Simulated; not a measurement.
# Au3In3Sm3, PBE +U: a self-consistent calculation at fixed positions

Program: an electronic-structure code (development build), plane waves with its own PAW datasets. The cell matches entry 1510196 of the Crystallography Open Database, at 1.050 times its volume per atom.

## Input

Lengths are in Å, energies in eV and positions fractional. Keys for the starting density, mixing and convergence are left out.

```yaml
crystal:
  lattice:
    - [7.84139009, 0.0, 0.0]
    - [-3.92069504, 6.79084097, 0.0]
    - [0.0, 0.0, 4.10870141]
  atoms:
    - { symbol: Au, position: [0.3333, 0.6667, 0.0] }
    - { symbol: Au, position: [0.6667, 0.3333, 0.0] }
    - { symbol: In, position: [0.245, 0.0, 0.0] }
    - { symbol: In, position: [0.755, 0.755, 0.0] }
    - { symbol: In, position: [0.0, 0.245, 0.0] }
    - { symbol: Sm, position: [0.585, 0.0, 0.5], spin: 5.0 }
    - { symbol: Sm, position: [0.415, 0.415, 0.5], spin: -5.0 }
    - { symbol: Sm, position: [0.0, 0.585, 0.5], spin: 5.0 }
    - { symbol: Au, position: [0.0, 0.0, 0.5] }
kpoints:
  mp_grid: { grid: [3, 3, 5], shift: [0.0, 0.0, 0.0] }
magnetization:
  spin_polarized: true
scf:
  occupations: { method: fermi_dirac }
hamiltonian:
  pseudopotentials: { kind: paw }
  xc: pbe
  hubbard:
    projectors: all-electron-ortho-atomic
    sites: [{ species: Sm, l: f, u: 3.22, j: 0.8 }]
basis:
  ecutwfc: 420
```

## Result

- Free energy: -80980.5669 eV per cell, -8997.8408 eV per atom (its zero depends on the PAW datasets)
- Energy extrapolated to zero smearing: -80980.4200 eV per cell
- Valence electrons: 144
- k-points at the start of the run: 23 (the crystal's symmetry wasn't imposed)
- Spin: collinear
- Total spin moment of the cell: about 5.8 μB

Electrons near each atom are the smooth valence density's integral over a sphere (radii in Å: Au 1.40, In 1.40, Sm 1.40). The spheres may overlap, only waves up to 11 Å⁻¹ are summed, and the values aren't ionic charges. The spin moments are the program's own, from other spheres that don't overlap.

| Atom | Electrons | Spin moment, μB |
|---|---|---|
| Au 1 | 17.90 | 0.00 |
| Au 2 | 17.90 | 0.00 |
| In 3 | 11.52 | -0.01 |
| In 4 | 11.52 | 0.00 |
| In 5 | 11.52 | -0.01 |
| Sm 6 | 13.73 | 5.59 |
| Sm 7 | 13.73 | -5.59 |
| Sm 8 | 13.73 | 5.59 |
| Au 9 | 17.98 | 0.00 |

Long-wave Fourier components of the smooth valence density, as its integral over the cell times exp(-iG·r), in electrons:

| h k l | d, Å | Re | Im |
|---|---|---|---|
| 1 0 0 | 6.791 | 2.22 | 0.00 |
| 1 -1 0 | 6.791 | 2.20 | 0.00 |
| 0 1 0 | 6.791 | 2.22 | 0.00 |
| 0 0 1 | 4.109 | 9.63 | 0.00 |
| 2 -1 0 | 3.921 | 20.5 | -2.61 |
| 1 1 0 | 3.921 | 20.5 | 2.61 |
| 1 -2 0 | 3.921 | 20.5 | 2.61 |
| 1 0 1 | 3.515 | -10.2 | 0.00 |
| 1 0 -1 | 3.515 | -10.2 | 0.00 |
| 1 -1 1 | 3.515 | -10.3 | 0.00 |
| 1 -1 -1 | 3.515 | -10.3 | 0.00 |
| 0 1 1 | 3.515 | -10.3 | 0.00 |
| 0 1 -1 | 3.515 | -10.2 | 0.00 |
| 2 0 0 | 3.395 | 10.7 | 0.00 |

This state isn't known to be the ground state. An open f shell has many self-consistent states, and a run often ends in a higher one.
